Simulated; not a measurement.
# BaRuY2O5, PBE: a self-consistent calculation at fixed positions

Program: an electronic-structure code (development build), plane waves with its own PAW datasets. The cell is a known structure type with other elements put in, then strained and with its atoms displaced. It was generated, and needn't be a real material.

## Input

Lengths are in Å, energies in eV and positions fractional. Keys for the starting density, mixing and convergence are left out.

```yaml
crystal:
  lattice:
    - [0.015379, 5.921197, -0.012328]
    - [3.876729, 0.010036, 0.022085]
    - [1.912828, 2.977719, -5.880416]
  atoms:
    - { symbol: Ba, position: [0.003189, 0.002951, 0.996517] }
    - { symbol: Ru, position: [0.501258, 0.504084, 0.996947] }
    - { symbol: "Y", position: [0.706354, 0.193305, 0.592194] }
    - { symbol: "Y", position: [0.303481, 0.795639, 0.404023] }
    - { symbol: O, position: [0.108575, 0.352115, 0.288251] }
    - { symbol: O, position: [0.585776, 0.358279, 0.300992] }
    - { symbol: O, position: [0.878853, 0.656545, 0.712462] }
    - { symbol: O, position: [0.411633, 0.654828, 0.697663] }
    - { symbol: O, position: [0.498483, 0.005602, 0.002824] }
kpoints:
  mp_grid: { grid: [4, 5, 3], shift: [0.0, 0.0, 0.0] }
magnetization:
  spin_polarized: false
scf:
  occupations: { method: fermi_dirac }
  lower_state_search: "off"
hamiltonian:
  pseudopotentials: { kind: paw }
  xc: pbe
basis:
  ecutwfc: 420
```

## Result

- Free energy: -22372.7674 eV per cell, -2485.8630 eV per atom (its zero depends on the PAW datasets)
- Energy extrapolated to zero smearing: -22372.7140 eV per cell
- Valence electrons: 78
- k-points at the start of the run: 31
- Spin: not polarised

Electrons near each atom are the smooth valence density's integral over a sphere (radii in Å: Ba 1.40, Ru 1.40, Y 1.40, O 0.95). The spheres may overlap, only waves up to 11 Å⁻¹ are summed, and the values aren't ionic charges.

| Atom | Electrons |
|---|---|
| Ba 1 | 7.36 |
| Ru 2 | 15.50 |
| Y 3 | 8.90 |
| Y 4 | 8.89 |
| O 5 | 5.61 |
| O 6 | 5.62 |
| O 7 | 5.62 |
| O 8 | 5.62 |
| O 9 | 5.83 |

Long-wave Fourier components of the smooth valence density, as its integral over the cell times exp(-iG·r), in electrons:

| h k l | d, Å | Re | Im |
|---|---|---|---|
| 0 0 1 | 5.885 | 6.06 | 0.14 |
| 1 0 1 | 5.298 | -17.4 | -0.25 |
| 1 0 0 | 5.281 | -18.3 | 0.32 |
| 0 1 0 | 3.694 | -9.31 | 0.58 |
| 0 1 1 | 3.670 | -10.5 | 0.41 |
| 1 0 2 | 3.277 | -2.20 | -0.21 |
| 1 0 -1 | 3.264 | 0.25 | -0.22 |
| 1 1 1 | 3.251 | -1.48 | -0.21 |
| 1 -1 0 | 3.236 | -0.17 | 0.83 |
| 2 0 1 | 2.961 | 9.81 | -1.42 |
| 0 0 2 | 2.942 | 6.09 | 0.42 |
| 1 1 0 | 2.854 | 15.6 | -0.67 |
| 1 -1 1 | 2.849 | 15.8 | -0.07 |
| 1 1 2 | 2.837 | 16.3 | 0.83 |

This state isn't known to be the ground state.
